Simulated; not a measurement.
# Ru4O8, r2SCAN: a self-consistent calculation at fixed positions

Program: an electronic-structure code (development build), plane waves with its own PAW datasets. The cell is strained, with displaced atoms. It was generated, and needn't be a real material.

## Input

Lengths are in Å, energies in eV and positions fractional. Keys for the starting density, mixing and convergence are left out.

```yaml
crystal:
  lattice:
    - [4.522562, -0.007408, -0.001811]
    - [-0.008658, 4.531263, 3.142993]
    - [0.006158, -4.509942, 3.112114]
  atoms:
    - { symbol: Ru, position: [0.001231, 0.977727, 0.991668] }
    - { symbol: Ru, position: [0.00753, 0.503561, 0.503639] }
    - { symbol: Ru, position: [0.501115, 0.511852, 0.004382] }
    - { symbol: Ru, position: [0.488281, 0.005544, 0.498022] }
    - { symbol: O, position: [0.315556, 0.668418, 0.345245] }
    - { symbol: O, position: [0.330617, 0.145404, 0.86835] }
    - { symbol: O, position: [0.19767, 0.149225, 0.365707] }
    - { symbol: O, position: [0.221726, 0.658376, 0.867051] }
    - { symbol: O, position: [0.707256, 0.839146, 0.149186] }
    - { symbol: O, position: [0.689353, 0.335634, 0.652133] }
    - { symbol: O, position: [0.817765, 0.350889, 0.129009] }
    - { symbol: O, position: [0.789309, 0.829441, 0.646353] }
kpoints:
  mp_grid: { grid: [4, 4, 4], shift: [0.0, 0.0, 0.0] }
magnetization:
  spin_polarized: false
scf:
  occupations: { method: fermi_dirac }
  lower_state_search: "off"
hamiltonian:
  pseudopotentials: { kind: paw }
  xc: r2scan
basis:
  ecutwfc: 500
```

## Result

- Free energy: -28103.8118 eV per cell, -2341.9843 eV per atom (its zero depends on the PAW datasets)
- Energy extrapolated to zero smearing: -28103.7019 eV per cell
- Valence electrons: 112
- k-points at the start of the run: 36
- Spin: not polarised

Electrons near each atom are the smooth valence density's integral over a sphere (radii in Å: Ru 1.40, O 0.95). The spheres may overlap, only waves up to 11 Å⁻¹ are summed, and the values aren't ionic charges.

| Atom | Electrons |
|---|---|
| Ru 1 | 15.65 |
| Ru 2 | 15.41 |
| Ru 3 | 16.09 |
| Ru 4 | 15.99 |
| O 5 | 5.78 |
| O 6 | 5.71 |
| O 7 | 5.77 |
| O 8 | 5.82 |
| O 9 | 5.79 |
| O 10 | 5.74 |
| O 11 | 5.69 |
| O 12 | 5.73 |

Long-wave Fourier components of the smooth valence density, as the integral over the cell of the density times exp(-iG·r), in electrons:

| h k l | d, Å | Re | Im |
|---|---|---|---|
| 0 1 0 | 5.160 | 0.28 | 3.51 |
| 0 0 1 | 5.128 | 1.15 | 0.39 |
| 1 0 0 | 4.522 | -1.86 | -1.19 |
| 0 1 -1 | 4.521 | -1.75 | 2.22 |
| 1 -1 0 | 3.405 | -0.65 | -1.96 |
| 1 1 0 | 3.397 | -0.35 | -0.34 |
| 1 0 1 | 3.394 | -0.91 | 0.73 |
| 1 0 -1 | 3.390 | 0.80 | 1.47 |
| 1 -1 1 | 3.202 | 42.4 | -0.58 |
| 1 1 -1 | 3.192 | 44.4 | 0.23 |
| 0 1 1 | 3.127 | 0.05 | 2.45 |
| 0 2 -1 | 2.722 | 0.50 | 2.26 |
| 0 1 -2 | 2.708 | 0.16 | -3.16 |
| 0 2 0 | 2.580 | 19.4 | -0.33 |

This state isn't known to be the ground state.
